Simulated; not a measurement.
# I4Cd8As12, a composed functional: a self-consistent calculation at fixed positions

Program: an electronic-structure code (development build), plane waves with its own PAW datasets. The cell is disordered. It was generated, and needn't be a real material.

## Input

Lengths are in Å, energies in eV and positions fractional. Keys for the starting density, mixing and convergence are left out.

```yaml
crystal:
  lattice:
    - [8.159619, 1.124125, 1.126208]
    - [0.220116, 8.834069, -1.279678]
    - [-0.575858, -2.039134, 9.152849]
  atoms:
    - { symbol: I, position: [0.562522, 0.516685, 0.576921] }
    - { symbol: I, position: [0.200949, 0.749805, 0.316814] }
    - { symbol: I, position: [0.18534, 0.625803, 0.588664] }
    - { symbol: I, position: [0.813842, 0.749595, 0.520575] }
    - { symbol: Cd, position: [0.851167, 0.831891, 0.21944] }
    - { symbol: Cd, position: [0.038315, 0.437952, 0.281338] }
    - { symbol: Cd, position: [0.427973, 0.87323, 0.590644] }
    - { symbol: Cd, position: [0.869076, 0.307647, 0.970517] }
    - { symbol: Cd, position: [0.398945, 0.060847, 0.975341] }
    - { symbol: Cd, position: [0.466748, 0.948628, 0.259021] }
    - { symbol: Cd, position: [0.696312, 0.617818, 0.904291] }
    - { symbol: Cd, position: [0.53105, 0.510756, 0.162025] }
    - { symbol: As, position: [0.019329, 0.018995, 0.62757] }
    - { symbol: As, position: [0.707719, 0.148909, 0.185815] }
    - { symbol: As, position: [0.160898, 0.473175, 0.957669] }
    - { symbol: As, position: [0.053018, 0.077469, 0.1029] }
    - { symbol: As, position: [0.137019, 0.145565, 0.409214] }
    - { symbol: As, position: [0.978937, 0.379483, 0.692439] }
    - { symbol: As, position: [0.318078, 0.236017, 0.673533] }
    - { symbol: As, position: [0.661431, 0.15746, 0.495528] }
    - { symbol: As, position: [0.384677, 0.309389, 0.319483] }
    - { symbol: As, position: [0.001945, 0.766449, 0.899512] }
    - { symbol: As, position: [0.675788, 0.072126, 0.761469] }
    - { symbol: As, position: [0.331731, 0.735025, 0.97565] }
kpoints:
  mp_grid: { grid: [3, 3, 2], shift: [0.0, 0.0, 0.0] }
magnetization:
  spin_polarized: false
scf:
  occupations: { method: fermi_dirac }
  lower_state_search: "off"
hamiltonian:
  pseudopotentials: { kind: paw }
  xc: { exchange: { rpbe: 0.49, rpw86: 0.51 }, correlation: pbe }
basis:
  ecutwfc: 420
```

## Result

- Free energy: -154934.3721 eV per cell, -6455.5988 eV per atom (its zero depends on the PAW datasets)
- Energy extrapolated to zero smearing: -154934.1322 eV per cell
- Valence electrons: 408
- k-points at the start of the run: 10
- Spin: not polarised

Electrons near each atom are the smooth valence density's integral over a sphere (radii in Å: I 1.40, Cd 1.40, As 1.40). The spheres may overlap, only waves up to 11 Å⁻¹ are summed, and the values aren't ionic charges.

| Atom | Electrons |
|---|---|
| I 1 | 15.06 |
| I 2 | 15.09 |
| I 3 | 15.09 |
| I 4 | 15.06 |
| Cd 5 | 18.59 |
| Cd 6 | 18.60 |
| Cd 7 | 18.59 |
| Cd 8 | 18.61 |
| Cd 9 | 18.58 |
| Cd 10 | 18.64 |
| Cd 11 | 18.59 |
| Cd 12 | 18.57 |
| As 13 | 13.63 |
| As 14 | 13.71 |
| As 15 | 13.68 |
| As 16 | 13.74 |
| As 17 | 13.73 |
| As 18 | 13.69 |
| As 19 | 13.65 |
| As 20 | 13.66 |
| As 21 | 13.74 |
| As 22 | 13.69 |
| As 23 | 13.72 |
| As 24 | 13.72 |

Long-wave Fourier components of the smooth valence density, as its integral over the cell times exp(-iG·r), in electrons:

| h k l | d, Å | Re | Im |
|---|---|---|---|
| 0 0 1 | 8.737 | -0.27 | -19.5 |
| 0 1 0 | 8.231 | 10.2 | 2.24 |
| 1 0 0 | 8.193 | 0.87 | -9.85 |
| 0 1 -1 | 7.518 | -11.0 | 7.84 |
| 1 1 0 | 6.353 | -13.9 | -2.76 |
| 1 0 1 | 6.296 | 0.76 | 20.6 |
| 1 1 -1 | 5.728 | -8.24 | -15.0 |
| 1 0 -1 | 5.701 | 15.7 | 7.77 |
| 1 -1 0 | 5.380 | -21.9 | 5.91 |
| 1 -1 1 | 5.368 | -12.4 | -11.3 |
| 0 1 1 | 5.128 | -14.4 | -10.8 |
| 1 1 1 | 4.699 | 21.1 | -24.5 |
| 0 1 -2 | 4.621 | -3.47 | 30.6 |
| 0 2 -1 | 4.393 | -10.7 | -4.45 |

This state isn't known to be the ground state.
